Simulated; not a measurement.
# O4Pd2, PBE: a self-consistent calculation at fixed positions

Program: an electronic-structure code (development build), plane waves with its own PAW datasets. The cell is a known structure type with other elements put in, then strained and with its atoms displaced. It was generated, and needn't be a real material.

## Input

Lengths are in Å, energies in eV and positions fractional. Keys for the starting density, mixing and convergence are left out.

```yaml
crystal:
  lattice:
    - [4.577105, -0.093098, 0.079977]
    - [-0.093098, 4.547505, -0.051051]
    - [0.055052, -0.035141, 3.257084]
  atoms:
    - { symbol: O, position: [0.344538, 0.343918, 0.916524] }
    - { symbol: O, position: [0.188438, 0.792783, 0.444116] }
    - { symbol: O, position: [0.709594, 0.681707, 0.988404] }
    - { symbol: O, position: [0.804284, 0.171178, 0.564924] }
    - { symbol: Pd, position: [0.043737, 0.018855, 0.921414] }
    - { symbol: Pd, position: [0.442095, 0.533361, 0.511434] }
kpoints:
  mp_grid: { grid: [4, 4, 6], shift: [0.0, 0.0, 0.5] }
magnetization:
  spin_polarized: false
scf:
  occupations: { method: fermi_dirac }
  lower_state_search: "off"
hamiltonian:
  pseudopotentials: { kind: paw }
  xc: pbe
basis:
  ecutwfc: 420
```

## Result

- Free energy: -16203.4349 eV per cell, -2700.5725 eV per atom (its zero depends on the PAW datasets)
- Energy extrapolated to zero smearing: -16203.3854 eV per cell
- Valence electrons: 60
- k-points at the start of the run: 48
- Spin: not polarised

Electrons near each atom are the smooth valence density's integral over a sphere (radii in Å: O 0.95, Pd 1.40). The spheres may overlap, only waves up to 11 Å⁻¹ are summed, and the values aren't ionic charges.

| Atom | Electrons |
|---|---|
| O 1 | 5.91 |
| O 2 | 5.80 |
| O 3 | 5.50 |
| O 4 | 5.58 |
| Pd 5 | 17.85 |
| Pd 6 | 18.73 |

Long-wave Fourier components of the smooth valence density, as the integral over the cell of the density times exp(-iG·r), in electrons:

| h k l | d, Å | Re | Im |
|---|---|---|---|
| 1 0 0 | 4.572 | -0.05 | -8.09 |
| 0 1 0 | 4.544 | -0.96 | 2.16 |
| 1 -1 0 | 3.290 | 24.6 | 4.52 |
| 0 0 1 | 3.255 | -1.36 | 9.51 |
| 1 1 0 | 3.160 | 26.3 | -0.21 |
| 1 0 1 | 2.695 | 13.1 | 5.10 |
| 0 1 -1 | 2.673 | 8.20 | -6.22 |
| 0 1 1 | 2.620 | 17.0 | 0.39 |
| 1 0 -1 | 2.611 | 12.3 | -0.58 |
| 1 -1 1 | 2.361 | 10.4 | -0.38 |
| 2 0 0 | 2.286 | 4.54 | 2.55 |
| 1 1 1 | 2.277 | -11.7 | -0.81 |
| 0 2 0 | 2.272 | 8.12 | -6.11 |
| 1 -1 -1 | 2.270 | 12.8 | -13.6 |

This state isn't known to be the ground state.
